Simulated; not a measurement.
# F2S, PBE: a self-consistent calculation at fixed positions

Program: an electronic-structure code (development build), plane waves with its own PAW datasets. The cell is a known structure type with other elements put in, then strained and with its atoms displaced. It was generated, and needn't be a real material.

## Input

Lengths are in Å, energies in eV and positions fractional. Keys for the starting density, mixing and convergence are left out.

```yaml
crystal:
  lattice:
    - [-0.029499, 2.786931, 2.777098]
    - [2.835348, -0.015016, 2.762615]
    - [2.878089, 2.815188, -0.057757]
  atoms:
    - { symbol: F, position: [0.2656, 0.169241, 0.197236] }
    - { symbol: F, position: [0.724584, 0.782314, 0.713769] }
    - { symbol: S, position: [0.986797, 0.976888, 0.019701] }
kpoints:
  mp_grid: { grid: [6, 6, 5], shift: [0.0, 0.0, 0.5] }
magnetization:
  spin_polarized: false
scf:
  occupations: { method: fermi_dirac }
  lower_state_search: "off"
hamiltonian:
  pseudopotentials: { kind: paw }
  xc: pbe
basis:
  ecutwfc: 420
```

## Result

- Free energy: -2513.4662 eV per cell, -837.8221 eV per atom (its zero depends on the PAW datasets)
- Energy extrapolated to zero smearing: -2513.4193 eV per cell
- Valence electrons: 20
- k-points at the start of the run: 92
- Spin: not polarised

Electrons near each atom are the smooth valence density's integral over a sphere (radii in Å: F 0.96, S 1.32). The spheres may overlap, only waves up to 11 Å⁻¹ are summed, and the values aren't ionic charges.

| Atom | Electrons |
|---|---|
| F 1 | 6.52 |
| F 2 | 6.51 |
| S 3 | 4.56 |

Long-wave Fourier components of the smooth valence density, as its integral over the cell times exp(-iG·r), in electrons:

| h k l | d, Å | Re | Im |
|---|---|---|---|
| 0 0 1 | 3.312 | 3.26 | -0.12 |
| 1 0 0 | 3.268 | 1.25 | 0.19 |
| 0 1 0 | 3.247 | 6.36 | 0.97 |
| 1 1 1 | 3.223 | -0.06 | -1.06 |
| 0 1 1 | 2.871 | -6.62 | -3.99 |
| 1 0 1 | 2.808 | -7.81 | -3.25 |
| 1 1 0 | 2.798 | -7.91 | -1.37 |
| 1 0 -1 | 2.030 | 8.46 | -1.75 |
| 1 1 2 | 2.012 | 6.42 | 5.07 |
| 1 -1 0 | 2.003 | 7.52 | -0.88 |
| 0 1 -1 | 1.997 | 7.98 | -0.79 |
| 1 2 1 | 1.979 | 5.78 | 3.81 |
| 2 1 1 | 1.967 | 7.59 | 3.82 |
| 0 1 2 | 1.740 | -1.78 | -1.97 |

This state isn't known to be the ground state.
